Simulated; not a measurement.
# GdO, BLYP: a self-consistent calculation at fixed positions

Program: an electronic-structure code (development build), plane waves with its own PAW datasets. The cell matches entry 1539084 of the Crystallography Open Database, at 1.036 times its volume per atom.

## Input

Lengths are in Å, energies in eV and positions fractional. Keys for the starting density, mixing and convergence are left out.

```yaml
crystal:
  lattice:
    - [0.0, 2.73226587, 2.73226587]
    - [2.73226587, 0.0, 2.73226587]
    - [2.73226587, 2.73226587, 0.0]
  atoms:
    - { symbol: Gd, position: [0.0, 0.0, 0.0] }
    - { symbol: O, position: [0.25, 0.25, 0.25] }
kpoints:
  mp_grid: { grid: [6, 6, 6], shift: [0.0, 0.0, 0.0] }
magnetization:
  spin_polarized: false
scf:
  occupations: { method: fermi_dirac }
  lower_state_search: "off"
hamiltonian:
  pseudopotentials: { kind: paw }
  xc: blyp
basis:
  ecutwfc: 420
```

## Result

- Free energy: -9919.5815 eV per cell, -4959.7907 eV per atom (its zero depends on the PAW datasets)
- Energy extrapolated to zero smearing: -9919.2948 eV per cell
- Valence electrons: 24
- k-points at the start of the run: 16
- Spin: not polarised

Electrons near each atom are the smooth valence density's integral over a sphere (radii in Å: Gd 1.40, O 0.95). The spheres may overlap, only waves up to 11 Å⁻¹ are summed, and the values aren't ionic charges.

| Atom | Electrons |
|---|---|
| Gd 1 | 15.93 |
| O 2 | 5.66 |

Long-wave Fourier components of the smooth valence density, as its integral over the cell times exp(-iG·r), in electrons:

| h k l | d, Å | Re | Im |
|---|---|---|---|
| 0 0 1 | 3.155 | 11.1 | -4.72 |
| 0 1 0 | 3.155 | 11.1 | -4.72 |
| 1 0 0 | 3.155 | 11.1 | -4.72 |
| 1 1 1 | 3.155 | 11.1 | 4.72 |
| 0 1 1 | 2.732 | 5.50 | 0.00 |
| 1 0 1 | 2.732 | 5.50 | 0.00 |
| 1 1 0 | 2.732 | 5.50 | 0.00 |
| 1 2 1 | 1.932 | 9.17 | 0.00 |
| 2 1 1 | 1.932 | 9.17 | 0.00 |
| 0 1 -1 | 1.932 | 9.17 | 0.00 |
| 1 0 -1 | 1.932 | 9.17 | 0.00 |
| 1 1 2 | 1.932 | 9.17 | 0.00 |
| 1 -1 0 | 1.932 | 9.17 | 0.00 |
| 0 1 2 | 1.648 | 4.63 | 2.17 |

A later search on this cell and these settings reached a state 55 meV per atom lower, so the state above isn't the ground state.
